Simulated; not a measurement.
# Rh2Cr2B4, PBEsol: a self-consistent calculation at fixed positions

Program: an electronic-structure code (development build), plane waves with its own PAW datasets. The cell is a known structure type with other elements put in, at an estimated volume. It was generated, and needn't be a real material.

## Input

Lengths are in Å, energies in eV and positions fractional. Keys for the starting density, mixing and convergence are left out.

```yaml
crystal:
  lattice:
    - [3.204395, 0.0, 0.0]
    - [0.0, 3.605866, 0.0]
    - [0.0, 0.0, 7.102001]
  atoms:
    - { symbol: Rh, position: [0.25, 0.75, 0.32245] }
    - { symbol: Rh, position: [0.75, 0.25, 0.67755] }
    - { symbol: Cr, position: [0.75, 0.25, 0.0906] }
    - { symbol: Cr, position: [0.25, 0.75, 0.9094] }
    - { symbol: B, position: [0.75, 0.75, 0.0557] }
    - { symbol: B, position: [0.25, 0.25, 0.9443] }
    - { symbol: B, position: [0.75, 0.25, 0.3473] }
    - { symbol: B, position: [0.25, 0.75, 0.6527] }
kpoints:
  mp_grid: { grid: [6, 5, 3], shift: [0.5, 0.5, 0.5] }
magnetization:
  spin_polarized: false
scf:
  occupations: { method: fermi_dirac }
  lower_state_search: "off"
hamiltonian:
  pseudopotentials: { kind: paw }
  xc: pbesol
basis:
  ecutwfc: 420
```

## Result

- Free energy: -19982.4783 eV per cell, -2497.8098 eV per atom (its zero depends on the PAW datasets)
- Energy extrapolated to zero smearing: -19982.4104 eV per cell
- Valence electrons: 74
- k-points at the start of the run: 18
- Spin: not polarised

Electrons near each atom are the smooth valence density's integral over a sphere (radii in Å: Rh 1.40, Cr 1.40, B 1.15). The spheres may overlap, only waves up to 11 Å⁻¹ are summed, and the values aren't ionic charges.

| Atom | Electrons |
|---|---|
| Rh 1 | 16.19 |
| Rh 2 | 16.19 |
| Cr 3 | 15.17 |
| Cr 4 | 15.17 |
| B 5 | 3.76 |
| B 6 | 3.76 |
| B 7 | 2.85 |
| B 8 | 2.85 |

Long-wave Fourier components of the smooth valence density, as its integral over the cell times exp(-iG·r), in electrons:

| h k l | d, Å | Re | Im |
|---|---|---|---|
| 0 0 1 | 7.102 | 10.1 | 0.00 |
| 0 0 2 | 3.551 | -4.46 | 0.00 |
| 0 1 1 | 3.215 | 8.19 | 0.00 |
| 0 1 -1 | 3.215 | -8.19 | 0.00 |
| 1 0 1 | 2.921 | -5.73 | 0.00 |
| 1 0 -1 | 2.921 | 5.73 | 0.00 |
| 0 1 2 | 2.530 | -26.3 | 0.00 |
| 0 1 -2 | 2.530 | 26.3 | 0.00 |
| 1 1 0 | 2.395 | 32.6 | 0.00 |
| 1 -1 0 | 2.395 | -32.6 | 0.00 |
| 1 0 2 | 2.379 | 27.3 | 0.00 |
| 1 0 -2 | 2.379 | -27.3 | 0.00 |
| 0 0 3 | 2.367 | 16.9 | 0.00 |
| 1 1 1 | 2.270 | 3.46 | 0.00 |

This state isn't known to be the ground state.
